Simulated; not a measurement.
# Cd4Se6K4, PBE: a self-consistent calculation at fixed positions

Program: an electronic-structure code (development build), plane waves with its own PAW datasets. The cell is a known structure type with other elements put in, then strained and with its atoms displaced. It was generated, and needn't be a real material.

## Input

Lengths are in Å, energies in eV and positions fractional. Keys for the starting density, mixing and convergence are left out.

```yaml
crystal:
  lattice:
    - [7.135445, 0.043996, -0.005478]
    - [0.046094, 7.599936, 0.109717]
    - [-3.215403, 0.076809, 6.705682]
  atoms:
    - { symbol: Cd, position: [0.325522, 0.119265, 0.065645] }
    - { symbol: Cd, position: [0.669654, 0.624741, 0.427627] }
    - { symbol: Cd, position: [0.678316, 0.873219, 0.935386] }
    - { symbol: Cd, position: [0.33411, 0.378185, 0.571025] }
    - { symbol: Se, position: [0.396765, 0.383188, 0.268172] }
    - { symbol: Se, position: [0.588309, 0.893387, 0.230367] }
    - { symbol: Se, position: [0.593582, 0.616061, 0.735959] }
    - { symbol: Se, position: [0.386824, 0.112763, 0.755166] }
    - { symbol: K, position: [0.167924, 0.850711, 0.421466] }
    - { symbol: K, position: [0.82435, 0.347091, 0.085925] }
    - { symbol: K, position: [0.820796, 0.155356, 0.57801] }
    - { symbol: K, position: [0.183698, 0.649798, 0.925879] }
    - { symbol: Se, position: [0.002633, 0.996898, 0.000506] }
    - { symbol: Se, position: [0.000633, 0.50043, 0.491552] }
kpoints:
  mp_grid: { grid: [3, 3, 3], shift: [0.0, 0.0, 0.5] }
magnetization:
  spin_polarized: false
scf:
  occupations: { method: fermi_dirac }
  lower_state_search: "off"
hamiltonian:
  pseudopotentials: { kind: paw }
  xc: pbe
basis:
  ecutwfc: 420
```

## Result

- Free energy: -71991.4333 eV per cell, -5142.2452 eV per atom (its zero depends on the PAW datasets)
- Energy extrapolated to zero smearing: -71991.4333 eV per cell
- Valence electrons: 212
- k-points at the start of the run: 14
- Spin: not polarised

Electrons near each atom are the smooth valence density's integral over a sphere (radii in Å: Cd 1.40, Se 1.40, K 1.40). The spheres may overlap, only waves up to 11 Å⁻¹ are summed, and the values aren't ionic charges.

| Atom | Electrons |
|---|---|
| Cd 1 | 19.13 |
| Cd 2 | 19.05 |
| Cd 3 | 19.06 |
| Cd 4 | 19.16 |
| Se 5 | 15.26 |
| Se 6 | 15.34 |
| Se 7 | 15.28 |
| Se 8 | 15.30 |
| K 9 | 7.90 |
| K 10 | 7.88 |
| K 11 | 7.89 |
| K 12 | 7.88 |
| Se 13 | 15.40 |
| Se 14 | 15.37 |

Long-wave Fourier components of the smooth valence density, as its integral over the cell times exp(-iG·r), in electrons:

| h k l | d, Å | Re | Im |
|---|---|---|---|
| 0 1 0 | 7.597 | 0.77 | 0.44 |
| 0 0 1 | 6.701 | -0.14 | -1.45 |
| 1 0 0 | 6.430 | -38.4 | -2.39 |
| 1 0 -1 | 6.162 | -0.08 | 0.83 |
| 0 1 1 | 5.099 | 61.8 | 2.11 |
| 1 1 0 | 4.966 | -41.5 | -1.35 |
| 0 1 -1 | 4.955 | 61.4 | 1.74 |
| 1 -1 0 | 4.852 | 43.2 | -0.71 |
| 1 -1 -1 | 4.795 | -1.36 | -2.54 |
| 1 1 -1 | 4.776 | -2.58 | -2.78 |
| 1 0 1 | 3.876 | 2.32 | -0.28 |
| 0 2 0 | 3.799 | 26.0 | 0.34 |
| 1 0 -2 | 3.700 | 68.8 | -1.53 |
| 2 0 -1 | 3.563 | -1.51 | 1.97 |

This state isn't known to be the ground state.
